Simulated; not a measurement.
# Cu2Yb2As4, PBE: a self-consistent calculation at fixed positions

Program: an electronic-structure code (development build), plane waves with its own PAW datasets. The cell is strained, with displaced atoms. It was generated, and needn't be a real material.

## Input

Lengths are in Å, energies in eV and positions fractional. Keys for the starting density, mixing and convergence are left out.

```yaml
crystal:
  lattice:
    - [3.669406, -0.010121, -0.023426]
    - [-0.010121, 3.806992, 0.082232]
    - [-0.059406, 0.208533, 9.762394]
  atoms:
    - { symbol: Cu, position: [0.69961, 0.224065, 0.491928], spin: 1.0 }
    - { symbol: Cu, position: [0.247038, 0.705412, 0.50073], spin: -1.0 }
    - { symbol: Yb, position: [0.269072, 0.172589, 0.246325], spin: 1.0 }
    - { symbol: Yb, position: [0.797857, 0.785458, 0.742662], spin: -1.0 }
    - { symbol: As, position: [0.839809, 0.238966, 0.043222] }
    - { symbol: As, position: [0.148287, 0.786954, 0.000516] }
    - { symbol: As, position: [0.756511, 0.697652, 0.361226] }
    - { symbol: As, position: [0.254489, 0.231097, 0.680345] }
kpoints:
  mp_grid: { grid: [5, 5, 2], shift: [0.0, 0.0, 0.5] }
magnetization:
  spin_polarized: true
scf:
  occupations: { method: fermi_dirac, width: 0.0132 }
hamiltonian:
  pseudopotentials: { kind: paw }
  xc: pbe
basis:
  ecutwfc: 420
```

## Result

- Free energy: -60266.7703 eV per cell, -7533.3463 eV per atom (its zero depends on the PAW datasets)
- Energy extrapolated to zero smearing: -60266.7679 eV per cell
- Valence electrons: 146
- k-points at the start of the run: 25
- Spin: collinear
- Total spin moment of the cell: about -0.1 μB

Electrons near each atom are the smooth valence density's integral over a sphere (radii in Å: Cu 1.40, Yb 1.40, As 1.40). The spheres may overlap, only waves up to 11 Å⁻¹ are summed, and the values aren't ionic charges. The spin moments are the program's own, from other spheres that don't overlap.

| Atom | Electrons | Spin moment, μB |
|---|---|---|
| Cu 1 | 19.09 | 0.00 |
| Cu 2 | 19.09 | 0.00 |
| Yb 3 | 22.32 | -0.03 |
| Yb 4 | 22.32 | -0.05 |
| As 5 | 14.58 | 0.00 |
| As 6 | 14.47 | 0.00 |
| As 7 | 14.69 | 0.00 |
| As 8 | 14.47 | 0.00 |

Long-wave Fourier components of the smooth valence density, as its integral over the cell times exp(-iG·r), in electrons:

| h k l | d, Å | Re | Im |
|---|---|---|---|
| 0 0 1 | 9.755 | -24.6 | -2.74 |
| 0 0 2 | 4.878 | 6.47 | -5.14 |
| 0 1 0 | 3.804 | 12.1 | 0.42 |
| 1 0 0 | 3.669 | 11.5 | -1.02 |
| 0 1 1 | 3.597 | -12.3 | -3.64 |
| 0 1 -1 | 3.494 | 25.8 | -1.90 |
| 1 0 -1 | 3.448 | 29.0 | -8.14 |
| 1 0 1 | 3.420 | 3.31 | 2.72 |
| 0 0 3 | 3.252 | 8.51 | -17.9 |
| 0 1 2 | 3.064 | -30.6 | -0.72 |
| 1 0 -2 | 2.950 | 17.4 | 6.76 |
| 0 1 -2 | 2.939 | 9.36 | 9.05 |
| 1 0 2 | 2.915 | -10.4 | 0.70 |
| 1 -1 0 | 2.648 | 5.10 | -14.7 |

This state isn't known to be the ground state.
